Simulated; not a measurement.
# Os2B4, a composed functional: a self-consistent calculation at fixed positions

Program: an electronic-structure code (development build), plane waves with its own PAW datasets. The cell is strained, with displaced atoms. It was generated, and needn't be a real material.

## Input

Lengths are in Å, energies in eV and positions fractional. Keys for the starting density, mixing and convergence are left out.

```yaml
crystal:
  lattice:
    - [4.621346, 0.074163, 0.019027]
    - [0.045473, 2.883496, -0.00918]
    - [0.016557, -0.013029, 4.125595]
  atoms:
    - { symbol: Os, position: [0.003719, 0.014588, 0.155068] }
    - { symbol: Os, position: [0.504645, 0.510164, 0.833403] }
    - { symbol: B, position: [0.806985, 0.011866, 0.630588] }
    - { symbol: B, position: [0.191027, 0.019562, 0.611437] }
    - { symbol: B, position: [0.300307, 0.496264, 0.3405] }
    - { symbol: B, position: [0.69239, 0.524394, 0.387783] }
kpoints:
  mp_grid: { grid: [3, 4, 3], shift: [0, 0, 0] }
magnetization:
  spin_polarized: false
scf:
  occupations: { method: fermi_dirac }
hamiltonian:
  pseudopotentials: { kind: paw }
  xc:
    exchange: pbe
    correlation: pbe
    exx: { coeff: 0.159, omega: 0.282 }
basis:
  ecutwfc: 420
```

## Result

The hybrid ran on the mesh above. Its free energy and density were then corrected to a 4×6×4 mesh, by adding the change that a PBE run showed between the two meshes.

- Free energy: -23395.7535 eV per cell, -3899.2923 eV per atom (its zero depends on the PAW datasets)
- Valence electrons: 44
- k-points at the start of the run: 19
- Spin: not polarised

Electrons near each atom are the smooth valence density's integral over a sphere (radii in Å: Os 1.40, B 1.15). The spheres may overlap, only waves up to 11 Å⁻¹ are summed, and the values aren't ionic charges.

| Atom | Electrons |
|---|---|
| Os 1 | 15.46 |
| Os 2 | 15.43 |
| B 3 | 3.53 |
| B 4 | 3.41 |
| B 5 | 3.45 |
| B 6 | 3.47 |

Long-wave Fourier components of the smooth valence density, as the integral over the cell of the density times exp(-iG·r), in electrons:

| h k l | d, Å | Re | Im |
|---|---|---|---|
| 1 0 0 | 4.620 | 0.10 | 0.05 |
| 0 0 1 | 4.125 | 6.90 | 0.22 |
| 1 0 1 | 3.090 | -0.40 | -14.6 |
| 1 0 -1 | 3.064 | 1.30 | 14.1 |
| 0 1 0 | 2.882 | -0.01 | -0.34 |
| 1 1 0 | 2.481 | 15.5 | -1.58 |
| 1 -1 0 | 2.411 | 15.3 | 0.86 |
| 0 1 -1 | 2.370 | 0.98 | 8.93 |
| 0 1 1 | 2.356 | -0.43 | -9.05 |
| 2 0 0 | 2.310 | 10.5 | -0.80 |
| 1 1 -1 | 2.127 | 5.37 | -0.68 |
| 1 1 1 | 2.125 | 5.36 | -0.10 |
| 1 -1 1 | 2.091 | 5.24 | 0.57 |
| 1 -1 -1 | 2.073 | 4.76 | 0.24 |

This state isn't known to be the ground state.
